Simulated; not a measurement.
# CuO6TeBa2, a composed functional: a self-consistent calculation at fixed positions

Program: an electronic-structure code (development build), plane waves with its own PAW datasets. The cell matches entry 1521262 of the Crystallography Open Database, at 1.034 times its volume per atom.

## Input

Lengths are in Å, energies in eV and positions fractional. Keys for the starting density, mixing and convergence are left out.

```yaml
crystal:
  lattice:
    - [-2.82607016, 2.82607016, 4.36910254]
    - [2.82607016, -2.82607016, 4.36910254]
    - [2.82607016, 2.82607016, -4.36910254]
  atoms:
    - { symbol: Cu, position: [0.0, 0.0, 0.0] }
    - { symbol: O, position: [0.244, 0.263, 0.507] }
    - { symbol: O, position: [0.263, 0.756, 0.019] }
    - { symbol: O, position: [0.756, 0.737, 0.493] }
    - { symbol: O, position: [0.737, 0.244, 0.981] }
    - { symbol: Te, position: [0.5, 0.5, 0.0] }
    - { symbol: O, position: [0.281, 0.281, 0.0] }
    - { symbol: O, position: [0.719, 0.719, 0.0] }
    - { symbol: Ba, position: [0.75, 0.25, 0.5] }
    - { symbol: Ba, position: [0.25, 0.75, 0.5] }
kpoints:
  mp_grid: { grid: [4, 4, 5], shift: [0.0, 0.0, 0.0] }
magnetization:
  spin_polarized: false
scf:
  occupations: { method: fermi_dirac }
  lower_state_search: "off"
hamiltonian:
  pseudopotentials: { kind: paw }
  xc: { exchange: { b88: 0.74, slater: 0.26 }, correlation: pbesol }
total_charge: 2
basis:
  ecutwfc: 420
```

## Result

- Free energy: -28802.8376 eV per cell, -2880.2838 eV per atom (its zero depends on the PAW datasets)
- Energy extrapolated to zero smearing: -28802.6549 eV per cell
- Valence electrons: 89
- k-points at the start of the run: 42
- Spin: not polarised

Electrons near each atom are the smooth valence density's integral over a sphere (radii in Å: Cu 1.40, O 0.95, Te 1.40, Ba 1.40). The spheres may overlap, only waves up to 11 Å⁻¹ are summed, and the values aren't ionic charges.

| Atom | Electrons |
|---|---|
| Cu 1 | 18.36 |
| O 2 | 5.56 |
| O 3 | 5.56 |
| O 4 | 5.56 |
| O 5 | 5.56 |
| Te 6 | 15.01 |
| O 7 | 5.58 |
| O 8 | 5.58 |
| Ba 9 | 7.29 |
| Ba 10 | 7.29 |

Long-wave Fourier components of the smooth valence density, as its integral over the cell times exp(-iG·r), in electrons:

| h k l | d, Å | Re | Im |
|---|---|---|---|
| 0 1 0 | 4.746 | 1.89 | 0.00 |
| 0 1 -1 | 4.746 | 1.89 | 0.00 |
| 1 0 0 | 4.746 | 1.89 | 0.00 |
| 1 0 -1 | 4.746 | 1.89 | 0.00 |
| 1 1 -1 | 4.369 | 27.7 | 0.00 |
| 0 0 1 | 3.997 | 26.6 | 0.00 |
| 1 -1 0 | 3.997 | 26.6 | 0.00 |
| 0 2 -1 | 2.949 | 21.6 | 0.00 |
| 1 1 0 | 2.949 | 21.6 | 0.00 |
| 1 1 -2 | 2.949 | 21.6 | 0.00 |
| 2 0 -1 | 2.949 | 21.6 | 0.00 |
| 1 -1 1 | 2.826 | 20.4 | 0.00 |
| 1 -1 -1 | 2.826 | 20.4 | 0.00 |
| 1 2 -2 | 2.589 | 9.43 | 0.00 |

This state isn't known to be the ground state.
